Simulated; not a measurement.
# F6KAgCs2, PBEsol: a self-consistent calculation at fixed positions

Program: an electronic-structure code (development build), plane waves with its own PAW datasets. The cell is strained, with displaced atoms. It was generated, and needn't be a real material.

## Input

Lengths are in Å, energies in eV and positions fractional. Keys for the starting density, mixing and convergence are left out.

```yaml
crystal:
  lattice:
    - [-0.041982, 4.435766, 4.559822]
    - [4.483623, -0.011627, 4.529467]
    - [4.507972, 4.429759, -0.035976]
  atoms:
    - { symbol: F, position: [0.780434, 0.208891, 0.207992] }
    - { symbol: F, position: [0.223001, 0.758959, 0.266217] }
    - { symbol: F, position: [0.23075, 0.744311, 0.831535] }
    - { symbol: F, position: [0.728218, 0.236577, 0.779649] }
    - { symbol: F, position: [0.22772, 0.256734, 0.738603] }
    - { symbol: F, position: [0.720557, 0.831869, 0.237932] }
    - { symbol: K, position: [0.493271, 0.503014, 0.509083] }
    - { symbol: Ag, position: [0.994476, 0.980102, 0.030251] }
    - { symbol: Cs, position: [0.236811, 0.30226, 0.256539] }
    - { symbol: Cs, position: [0.754918, 0.700598, 0.75954] }
kpoints:
  mp_grid: { grid: [4, 4, 4], shift: [0.0, 0.0, 0.0] }
magnetization:
  spin_polarized: false
scf:
  occupations: { method: fermi_dirac, width: 0.0318 }
  lower_state_search: "off"
hamiltonian:
  pseudopotentials: { kind: paw }
  xc: pbesol
basis:
  ecutwfc: 420
```

## Result

- Free energy: -25015.8968 eV per cell, -2501.5897 eV per atom (its zero depends on the PAW datasets)
- Energy extrapolated to zero smearing: -25015.8868 eV per cell
- Valence electrons: 88
- k-points at the start of the run: 36
- Spin: not polarised

Electrons near each atom are the smooth valence density's integral over a sphere (radii in Å: F 0.96, K 1.40, Ag 1.40, Cs 1.40). The spheres may overlap, only waves up to 11 Å⁻¹ are summed, and the values aren't ionic charges.

| Atom | Electrons |
|---|---|
| F 1 | 6.70 |
| F 2 | 6.68 |
| F 3 | 6.66 |
| F 4 | 6.65 |
| F 5 | 6.64 |
| F 6 | 6.69 |
| K 7 | 8.03 |
| Ag 8 | 18.54 |
| Cs 9 | 6.71 |
| Cs 10 | 6.70 |

Long-wave Fourier components of the smooth valence density, as the integral over the cell of the density times exp(-iG·r), in electrons:

| h k l | d, Å | Re | Im |
|---|---|---|---|
| 1 0 0 | 5.232 | 11.6 | 0.14 |
| 0 0 1 | 5.222 | 14.3 | -3.22 |
| 0 1 0 | 5.186 | 10.4 | 1.48 |
| 1 1 1 | 5.168 | 18.9 | -0.49 |
| 1 1 0 | 4.562 | 24.3 | 7.42 |
| 0 1 1 | 4.516 | 25.7 | -5.34 |
| 1 0 1 | 4.439 | 22.9 | -1.28 |
| 1 0 -1 | 3.233 | 14.9 | 5.43 |
| 1 2 1 | 3.187 | 15.4 | 2.98 |
| 0 1 -1 | 3.183 | 12.8 | 9.37 |
| 2 1 1 | 3.179 | 13.6 | -3.82 |
| 1 -1 0 | 3.172 | 12.4 | 4.46 |
| 1 1 2 | 3.159 | 15.8 | -0.96 |
| 2 1 0 | 2.753 | 7.49 | 1.95 |

This state isn't known to be the ground state.
